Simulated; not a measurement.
# Fe2Cu2As2S4, PBEsol: a self-consistent calculation at fixed positions

Program: an electronic-structure code (development build), plane waves with its own PAW datasets. The cell is a known structure type with other elements put in, at an estimated volume. It was generated, and needn't be a real material.

## Input

Lengths are in Å, energies in eV and positions fractional. Keys for the starting density, mixing and convergence are left out.

```yaml
crystal:
  lattice:
    - [-5.74002063, 0.0, 0.0]
    - [0.0, 0.0, 3.68412764]
    - [0.0, 7.78610413, 1.84206382]
  atoms:
    - { symbol: Fe, position: [0.75, 0.873, 0.36] }
    - { symbol: Fe, position: [0.25, 0.233, 0.64] }
    - { symbol: Cu, position: [0.751, 0.598, 0.908] }
    - { symbol: Cu, position: [0.251, 0.506, 0.092] }
    - { symbol: As, position: [0.133, 0.822, 0.46] }
    - { symbol: As, position: [0.633, 0.282, 0.54] }
    - { symbol: S, position: [0.35, 0.634, 0.832] }
    - { symbol: S, position: [0.85, 0.466, 0.168] }
    - { symbol: S, position: [0.35, 0.934, 0.232] }
    - { symbol: S, position: [0.85, 0.166, 0.768] }
kpoints:
  mp_grid: { grid: [3, 5, 3], shift: [0.0, 0.0, 0.5] }
magnetization:
  spin_polarized: false
scf:
  occupations: { method: fermi_dirac, width: 0.1171 }
  lower_state_search: "off"
hamiltonian:
  pseudopotentials: { kind: paw }
  xc: pbesol
basis:
  ecutwfc: 420
```

## Result

- Free energy: -35242.5308 eV per cell, -3524.2531 eV per atom (its zero depends on the PAW datasets)
- Energy extrapolated to zero smearing: -35242.2765 eV per cell
- Valence electrons: 124
- k-points at the start of the run: 23
- Spin: not polarised

Electrons near each atom are the smooth valence density's integral over a sphere (radii in Å: Fe 1.40, Cu 1.40, As 1.40, S 1.32). The spheres may overlap, only waves up to 11 Å⁻¹ are summed, and the values aren't ionic charges.

| Atom | Electrons |
|---|---|
| Fe 1 | 15.84 |
| Fe 2 | 15.84 |
| Cu 3 | 19.05 |
| Cu 4 | 19.05 |
| As 5 | 14.32 |
| As 6 | 14.32 |
| S 7 | 5.42 |
| S 8 | 5.42 |
| S 9 | 5.54 |
| S 10 | 5.54 |

Long-wave Fourier components of the smooth valence density, as its integral over the cell times exp(-iG·r), in electrons:

| h k l | d, Å | Re | Im |
|---|---|---|---|
| 0 0 1 | 7.786 | -9.53 | 0.00 |
| 1 0 1 | 4.620 | -2.55 | -3.45 |
| 1 0 -1 | 4.620 | 2.55 | 3.45 |
| 0 0 2 | 3.893 | 17.6 | 0.00 |
| 0 1 0 | 3.585 | -16.4 | 5.46 |
| 0 1 1 | 3.585 | -16.4 | 5.46 |
| 1 0 2 | 3.222 | -40.3 | 4.83 |
| 1 0 -2 | 3.222 | 40.3 | -4.83 |
| 1 1 0 | 3.041 | -5.62 | 12.6 |
| 1 1 1 | 3.041 | 5.62 | -12.6 |
| 1 -1 0 | 3.041 | 12.1 | -6.16 |
| 1 -1 -1 | 3.041 | -12.1 | 6.16 |
| 0 1 2 | 3.004 | -48.5 | 16.5 |
| 0 1 -1 | 3.004 | -48.5 | 16.5 |

This state isn't known to be the ground state.
